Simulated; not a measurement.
# Ag4Au2K2Na4, BLYP: a self-consistent calculation at fixed positions

Program: an electronic-structure code (development build), plane waves with its own PAW datasets. The cell is a known structure type with other elements put in, at an estimated volume. It was generated, and needn't be a real material.

## Input

Lengths are in Å, energies in eV and positions fractional. Keys for the starting density, mixing and convergence are left out.

```yaml
crystal:
  lattice:
    - [10.97343, 0.0, 0.0]
    - [0.0, 5.854778, 0.0]
    - [0.0, 0.0, 4.279809]
  atoms:
    - { symbol: Ag, position: [0.1442, 0.753, 0.0] }
    - { symbol: Ag, position: [0.8558, 0.247, 0.0] }
    - { symbol: Ag, position: [0.6442, 0.747, 0.5] }
    - { symbol: Ag, position: [0.3558, 0.253, 0.5] }
    - { symbol: Au, position: [0.0, 0.0, 0.0] }
    - { symbol: Au, position: [0.5, 0.5, 0.5] }
    - { symbol: K, position: [0.0, 0.5, 0.5] }
    - { symbol: K, position: [0.5, 0.0, 0.0] }
    - { symbol: Na, position: [0.2648, 0.3996, 0.0] }
    - { symbol: Na, position: [0.7352, 0.6004, 0.0] }
    - { symbol: Na, position: [0.7648, 0.1004, 0.5] }
    - { symbol: Na, position: [0.2352, 0.8996, 0.5] }
kpoints:
  mp_grid: { grid: [2, 3, 4], shift: [0.0, 0.5, 0.5] }
magnetization:
  spin_polarized: false
scf:
  occupations: { method: fermi_dirac, width: 0.1128 }
  lower_state_search: "off"
hamiltonian:
  pseudopotentials: { kind: paw }
  xc: blyp
basis:
  ecutwfc: 420
```

## Result

- Free energy: -65809.0216 eV per cell, -5484.0851 eV per atom (its zero depends on the PAW datasets)
- Energy extrapolated to zero smearing: -65808.9642 eV per cell
- Valence electrons: 168
- k-points at the start of the run: 8
- Spin: not polarised

Electrons near each atom are the smooth valence density's integral over a sphere (radii in Å: Ag 1.40, Au 1.40, K 1.40, Na 1.40). The spheres may overlap, only waves up to 11 Å⁻¹ are summed, and the values aren't ionic charges.

| Atom | Electrons |
|---|---|
| Ag 1 | 18.66 |
| Ag 2 | 18.66 |
| Ag 3 | 18.66 |
| Ag 4 | 18.66 |
| Au 5 | 18.55 |
| Au 6 | 18.55 |
| K 7 | 7.92 |
| K 8 | 7.92 |
| Na 9 | 8.61 |
| Na 10 | 8.61 |
| Na 11 | 8.61 |
| Na 12 | 8.61 |

Long-wave Fourier components of the smooth valence density, as its integral over the cell times exp(-iG·r), in electrons:

| h k l | d, Å | Re | Im |
|---|---|---|---|
| 2 0 0 | 5.487 | -0.13 | 0.00 |
| 1 1 0 | 5.165 | 21.1 | 0.00 |
| 1 -1 0 | 5.165 | 21.1 | 0.00 |
| 2 1 0 | 4.003 | 61.3 | 0.00 |
| 2 -1 0 | 4.003 | -61.3 | 0.00 |
| 1 0 1 | 3.987 | 50.4 | 0.00 |
| 1 0 -1 | 3.987 | 50.4 | 0.00 |
| 0 1 1 | 3.455 | 15.8 | 0.00 |
| 0 1 -1 | 3.455 | 15.8 | 0.00 |
| 1 1 1 | 3.296 | 26.3 | 0.00 |
| 1 1 -1 | 3.296 | 26.3 | 0.00 |
| 1 -1 1 | 3.296 | -26.3 | 0.00 |
| 1 -1 -1 | 3.296 | -26.3 | 0.00 |
| 3 1 0 | 3.102 | 6.95 | 0.00 |

This state isn't known to be the ground state.
